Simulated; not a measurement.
# Fe2Mo2N2, r2SCAN: a self-consistent calculation at fixed positions

Program: an electronic-structure code (development build), plane waves with its own PAW datasets. The cell is a known structure type with other elements put in, at an estimated volume. It was generated, and needn't be a real material.

## Input

Lengths are in Å, energies in eV and positions fractional. Keys for the starting density, mixing and convergence are left out.

```yaml
crystal:
  lattice:
    - [2.98452266, 0.0, 0.0]
    - [0.0, 2.98452266, 0.0]
    - [0.0, 0.0, 7.55575384]
  atoms:
    - { symbol: Fe, position: [0.0, 0.5, 0.9] }
    - { symbol: Fe, position: [0.5, 0.0, 0.1] }
    - { symbol: Mo, position: [0.0, 0.5, 0.335] }
    - { symbol: Mo, position: [0.5, 0.0, 0.665] }
    - { symbol: "N", position: [0.0, 0.5, 0.617] }
    - { symbol: "N", position: [0.5, 0.0, 0.383] }
kpoints:
  mp_grid: { grid: [6, 6, 3], shift: [0.0, 0.0, 0.0] }
magnetization:
  spin_polarized: false
scf:
  occupations: { method: tetrahedron }
  lower_state_search: "off"
hamiltonian:
  pseudopotentials: { kind: paw }
  xc: r2scan
basis:
  ecutwfc: 500
```

## Result

- Free energy: -19674.8205 eV per cell, -3279.1367 eV per atom (its zero depends on the PAW datasets)
- Valence electrons: 70
- k-points at the start of the run: 20
- Spin: not polarised

Electrons near each atom are the smooth valence density's integral over a sphere (radii in Å: Fe 1.40, Mo 1.40, N 1.02). The spheres may overlap, only waves up to 11 Å⁻¹ are summed, and the values aren't ionic charges.

| Atom | Electrons |
|---|---|
| Fe 1 | 15.75 |
| Fe 2 | 15.75 |
| Mo 3 | 12.97 |
| Mo 4 | 12.97 |
| N 5 | 5.11 |
| N 6 | 5.11 |

Long-wave Fourier components of the smooth valence density, as its integral over the cell times exp(-iG·r), in electrons:

| h k l | d, Å | Re | Im |
|---|---|---|---|
| 0 0 1 | 7.556 | 4.73 | 0.00 |
| 0 0 2 | 3.778 | -0.33 | 0.00 |
| 0 1 1 | 2.776 | 0.00 | -4.90 |
| 0 1 -1 | 2.776 | 0.00 | 4.90 |
| 1 0 1 | 2.776 | 0.00 | 4.90 |
| 1 0 -1 | 2.776 | 0.00 | -4.90 |
| 0 0 3 | 2.519 | 9.37 | 0.00 |
| 0 1 2 | 2.342 | 0.00 | -22.9 |
| 0 1 -2 | 2.342 | 0.00 | 22.9 |
| 1 0 2 | 2.342 | 0.00 | 22.9 |
| 1 0 -2 | 2.342 | 0.00 | -22.9 |
| 1 1 0 | 2.110 | -31.7 | 0.00 |
| 1 -1 0 | 2.110 | -31.7 | 0.00 |
| 1 1 1 | 2.033 | -5.97 | 0.00 |

This state isn't known to be the ground state.
